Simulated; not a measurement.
# Pd2H2La, PBE with spin-orbit coupling: a self-consistent calculation at fixed positions

Program: an electronic-structure code (development build), plane waves with its own PAW datasets. The cell is a known structure type with other elements put in, at an estimated volume. It was generated, and needn't be a real material.

## Input

Lengths are in Å, energies in eV and positions fractional. Keys for the starting density, mixing and convergence are left out.

```yaml
crystal:
  lattice:
    - [0.0, 3.97150139, 0.0]
    - [3.97150139, 0.0, 0.0]
    - [1.9857502, 1.9857502, -4.59428175]
  atoms:
    - { symbol: Pd, position: [0.75, 0.25, 0.5], spin: 1, spin_axis: [0.36878, 0.36878, -0.85323] }
    - { symbol: Pd, position: [0.25, 0.75, 0.5], spin: 1, spin_axis: [0.36878, 0.36878, -0.85323] }
    - { symbol: H, position: [0.375, 0.375, 0.25] }
    - { symbol: H, position: [0.625, 0.625, 0.75] }
    - { symbol: La, position: [0.0, 0.0, 0.0] }
kpoints:
  mp_grid: { grid: [5, 5, 4], shift: [0.5, 0.5, 0.0] }
magnetization:
  noncollinear: true
  spin_orbit: true
scf:
  occupations: { method: fermi_dirac }
hamiltonian:
  pseudopotentials: { kind: paw_fr }
  xc: pbe
basis:
  ecutwfc: 420
```

## Result

- Free energy: -20238.3923 eV per cell, -4047.6785 eV per atom (its zero depends on the PAW datasets)
- Energy extrapolated to zero smearing: -20238.3704 eV per cell
- Valence electrons: 49
- k-points at the start of the run: 33
- Spin: spinor wavefunctions, with every site's spin moment under 0.01 μB

Electrons near each atom are the smooth valence density's integral over a sphere (radii in Å: Pd 1.40, H 0.66, La 1.40). The spheres may overlap, only waves up to 11 Å⁻¹ are summed, and the values aren't ionic charges.

| Atom | Electrons |
|---|---|
| Pd 1 | 17.31 |
| Pd 2 | 17.31 |
| H 3 | 0.53 |
| H 4 | 0.53 |
| La 5 | 8.27 |

Long-wave Fourier components of the smooth valence density, as its integral over the cell times exp(-iG·r), in electrons:

| h k l | d, Å | Re | Im |
|---|---|---|---|
| 0 0 1 | 4.594 | -22.8 | 0.00 |
| 0 1 0 | 3.646 | 4.29 | 0.00 |
| 1 0 0 | 3.646 | 4.29 | 0.00 |
| 0 1 1 | 3.646 | 4.29 | 0.00 |
| 1 0 1 | 3.646 | 4.29 | 0.00 |
| 1 -1 0 | 2.808 | -17.3 | 0.00 |
| 1 1 1 | 2.808 | -17.3 | 0.00 |
| 0 1 -1 | 2.425 | 3.27 | 0.00 |
| 1 0 -1 | 2.425 | 3.27 | 0.00 |
| 0 1 2 | 2.425 | 3.27 | 0.00 |
| 1 0 2 | 2.425 | 3.27 | 0.00 |
| 1 1 0 | 2.396 | 21.3 | 0.00 |
| 1 -1 1 | 2.396 | 21.3 | 0.00 |
| 1 -1 -1 | 2.396 | 21.3 | 0.00 |

This state isn't known to be the ground state.
